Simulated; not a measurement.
# Ni2Cr2O8, PBE +U: a self-consistent calculation at fixed positions

Program: an electronic-structure code (development build), plane waves with its own PAW datasets. The cell matches entry 1008105 of the Crystallography Open Database, at 1.044 times its volume per atom.

## Input

Lengths are in Å, energies in eV and positions fractional. Keys for the starting density, mixing and convergence are left out.

```yaml
crystal:
  lattice:
    - [2.78122958, 4.16880145, 0.0]
    - [2.78122958, -4.16880145, 0.0]
    - [0.0, 0.0, -6.21465852]
  atoms:
    - { symbol: Ni, position: [0.0, 0.0, 0.0] }
    - { symbol: Ni, position: [0.0, 0.0, 0.5] }
    - { symbol: Cr, position: [0.35, 0.65, 0.75] }
    - { symbol: Cr, position: [0.65, 0.35, 0.25] }
    - { symbol: O, position: [0.239, 0.761, 0.964] }
    - { symbol: O, position: [0.761, 0.239, 0.464] }
    - { symbol: O, position: [0.761, 0.239, 0.036] }
    - { symbol: O, position: [0.239, 0.761, 0.536] }
    - { symbol: O, position: [0.737, 0.799, 0.75] }
    - { symbol: O, position: [0.263, 0.201, 0.25] }
    - { symbol: O, position: [0.799, 0.737, 0.25] }
    - { symbol: O, position: [0.201, 0.263, 0.75] }
kpoints:
  mp_grid: { grid: [4, 4, 3], shift: [0.0, 0.0, 0.5] }
magnetization:
  spin_polarized: true
scf:
  occupations: { method: fermi_dirac, width: 0.0286 }
hamiltonian:
  pseudopotentials: { kind: paw }
  xc: pbe
  hubbard:
    projectors: all-electron-ortho-atomic
    sites:
      - { species: Cr, l: d, u_eff: 3.95 }
      - { species: Ni, l: d, u_eff: 1.7 }
basis:
  ecutwfc: 420
```

## Result

- Free energy: -22961.0237 eV per cell, -1913.4186 eV per atom (its zero depends on the PAW datasets)
- Energy extrapolated to zero smearing: -22961.0237 eV per cell
- Valence electrons: 112
- k-points at the start of the run: 26 (the crystal's symmetry wasn't imposed)
- Spin: collinear
- Total spin moment of the cell: about 0.0 μB

Electrons near each atom are the smooth valence density's integral over a sphere (radii in Å: Ni 1.38, Cr 1.40, O 0.95). The spheres may overlap, only waves up to 11 Å⁻¹ are summed, and the values aren't ionic charges. The spin moments are the program's own, from other spheres that don't overlap.

| Atom | Electrons | Spin moment, μB |
|---|---|---|
| Ni 1 | 17.77 | -1.50 |
| Ni 2 | 17.77 | 1.50 |
| Cr 3 | 16.03 | 0.00 |
| Cr 4 | 16.03 | 0.00 |
| O 5 | 5.69 | -0.02 |
| O 6 | 5.69 | 0.02 |
| O 7 | 5.69 | -0.02 |
| O 8 | 5.69 | 0.02 |
| O 9 | 5.65 | 0.00 |
| O 10 | 5.65 | 0.00 |
| O 11 | 5.65 | 0.00 |
| O 12 | 5.65 | 0.00 |

Long-wave Fourier components of the smooth valence density, as its integral over the cell times exp(-iG·r), in electrons:

| h k l | d, Å | Re | Im |
|---|---|---|---|
| 0 1 0 | 4.627 | 21.7 | 0.00 |
| 1 0 0 | 4.627 | 21.7 | 0.00 |
| 1 -1 0 | 4.169 | 22.2 | 0.00 |
| 0 1 1 | 3.711 | -20.6 | 0.00 |
| 0 1 -1 | 3.711 | 20.6 | 0.00 |
| 1 0 1 | 3.711 | 20.6 | 0.00 |
| 1 0 -1 | 3.711 | -20.6 | 0.00 |
| 1 -1 1 | 3.462 | -25.5 | 0.00 |
| 1 -1 -1 | 3.462 | 25.5 | 0.00 |
| 0 0 2 | 3.107 | 6.49 | 0.00 |
| 1 1 0 | 2.781 | 43.4 | 0.00 |
| 0 1 2 | 2.580 | 33.9 | 0.00 |
| 0 1 -2 | 2.580 | 33.9 | 0.00 |
| 1 0 2 | 2.580 | 33.9 | 0.00 |

This state isn't known to be the ground state.
